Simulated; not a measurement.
# ReRh2Br6, r2SCAN: a self-consistent calculation at fixed positions

Program: an electronic-structure code (development build), plane waves with its own PAW datasets. The cell is a known structure type with other elements put in, at an estimated volume. It was generated, and needn't be a real material.

## Input

Lengths are in Å, energies in eV and positions fractional. Keys for the starting density, mixing and convergence are left out.

```yaml
crystal:
  lattice:
    - [6.669571, 0.0, 0.0]
    - [-3.334786, 5.776024, 0.0]
    - [-3.334786, 1.925341, 5.65868]
  atoms:
    - { symbol: Re, position: [0.5, 0.5, 0.5001] }
    - { symbol: Rh, position: [0.7657, 0.2343, 0.297] }
    - { symbol: Rh, position: [0.2343, 0.7657, 0.703] }
    - { symbol: Br, position: [0.37217, 0.26833, 0.25641] }
    - { symbol: Br, position: [0.73167, 0.84743, 0.25641] }
    - { symbol: Br, position: [0.15257, 0.62783, 0.25641] }
    - { symbol: Br, position: [0.62783, 0.73167, 0.74359] }
    - { symbol: Br, position: [0.26833, 0.15257, 0.74359] }
    - { symbol: Br, position: [0.84743, 0.37217, 0.74359] }
kpoints:
  mp_grid: { grid: [4, 4, 3], shift: [0.5, 0.5, 0.5] }
magnetization:
  spin_polarized: false
scf:
  occupations: { method: fermi_dirac }
  lower_state_search: "off"
hamiltonian:
  pseudopotentials: { kind: paw }
  xc: r2scan
basis:
  ecutwfc: 500
```

## Result

- Free energy: -40466.1334 eV per cell, -4496.2370 eV per atom (its zero depends on the PAW datasets)
- Energy extrapolated to zero smearing: -40465.8954 eV per cell
- Valence electrons: 91
- k-points at the start of the run: 24
- Spin: not polarised

Electrons near each atom are the smooth valence density's integral over a sphere (radii in Å: Re 1.40, Rh 1.40, Br 1.40). The spheres may overlap, only waves up to 11 Å⁻¹ are summed, and the values aren't ionic charges.

| Atom | Electrons |
|---|---|
| Re 1 | 14.03 |
| Rh 2 | 15.86 |
| Rh 3 | 15.86 |
| Br 4 | 6.22 |
| Br 5 | 6.22 |
| Br 6 | 6.22 |
| Br 7 | 6.22 |
| Br 8 | 6.22 |
| Br 9 | 6.22 |

Long-wave Fourier components of the smooth valence density, as its integral over the cell times exp(-iG·r), in electrons:

| h k l | d, Å | Re | Im |
|---|---|---|---|
| 0 0 1 | 5.659 | -22.2 | 0.01 |
| 0 1 0 | 5.468 | -11.8 | 0.00 |
| 1 -1 -1 | 5.468 | -11.9 | -0.01 |
| 1 0 0 | 5.468 | -11.8 | 0.00 |
| 0 1 1 | 4.775 | -10.4 | -0.01 |
| 1 -1 0 | 4.775 | -10.4 | 0.00 |
| 1 0 -1 | 4.775 | -10.4 | 0.01 |
| 0 1 -1 | 3.420 | 27.2 | 0.01 |
| 1 -1 -2 | 3.420 | 27.2 | 0.01 |
| 1 0 1 | 3.420 | 27.2 | -0.01 |
| 1 -2 -1 | 3.335 | 23.4 | 0.01 |
| 1 1 0 | 3.335 | 23.4 | 0.00 |
| 2 -1 -1 | 3.335 | 23.4 | 0.01 |
| 0 1 2 | 2.927 | 2.87 | 0.01 |

This state isn't known to be the ground state.
